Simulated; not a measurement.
# Ni2F2, PBE: a self-consistent calculation at fixed positions

Program: an electronic-structure code (development build), plane waves with its own PAW datasets. The cell is a known structure type with other elements put in, then strained and with its atoms displaced. It was generated, and needn't be a real material.

## Input

Lengths are in Å, energies in eV and positions fractional. Keys for the starting density, mixing and convergence are left out.

```yaml
crystal:
  lattice:
    - [1.709789, 2.950328, 0.016415]
    - [-1.697151, 2.943032, 0.002658]
    - [0.022309, 0.017858, 5.612114]
  atoms:
    - { symbol: Ni, position: [0.248204, 0.412894, 0.013864] }
    - { symbol: Ni, position: [0.634721, 0.607993, 0.459356] }
    - { symbol: F, position: [0.358611, 0.300956, 0.392112] }
    - { symbol: F, position: [0.753103, 0.568468, 0.892534] }
kpoints:
  mp_grid: { grid: [6, 6, 3], shift: [0.5, 0.0, 0.0] }
magnetization:
  spin_polarized: false
scf:
  occupations: { method: gaussian, width: 0.1504 }
  lower_state_search: "off"
hamiltonian:
  pseudopotentials: { kind: paw }
  xc: pbe
basis:
  ecutwfc: 420
```

## Result

- Free energy: -13291.1997 eV per cell, -3322.7999 eV per atom (its zero depends on the PAW datasets)
- Energy extrapolated to zero smearing: -13291.1280 eV per cell
- Valence electrons: 50
- k-points at the start of the run: 54
- Spin: not polarised

Electrons near each atom are the smooth valence density's integral over a sphere (radii in Å: Ni 1.38, F 0.96). The spheres may overlap, only waves up to 11 Å⁻¹ are summed, and the values aren't ionic charges.

| Atom | Electrons |
|---|---|
| Ni 1 | 18.04 |
| Ni 2 | 17.65 |
| F 3 | 6.76 |
| F 4 | 6.79 |

Long-wave Fourier components of the smooth valence density, as its integral over the cell times exp(-iG·r), in electrons:

| h k l | d, Å | Re | Im |
|---|---|---|---|
| 0 0 1 | 5.612 | 0.52 | -5.56 |
| 1 0 0 | 2.955 | -12.0 | -2.23 |
| 1 1 0 | 2.947 | -11.7 | -2.48 |
| 0 1 0 | 2.944 | -28.5 | -1.32 |
| 0 0 2 | 2.806 | 26.6 | 14.3 |
| 1 0 1 | 2.626 | 6.61 | -10.8 |
| 1 1 1 | 2.616 | -3.78 | 17.0 |
| 0 1 -1 | 2.611 | -0.71 | -10.5 |
| 1 0 -1 | 2.604 | 15.1 | -18.9 |
| 0 1 1 | 2.603 | -6.23 | -7.26 |
| 1 1 -1 | 2.602 | -10.0 | 15.4 |
| 1 0 2 | 2.045 | -13.4 | -9.45 |
| 1 1 2 | 2.038 | 1.05 | -3.07 |
| 0 1 -2 | 2.035 | -15.2 | 7.24 |

This state isn't known to be the ground state.
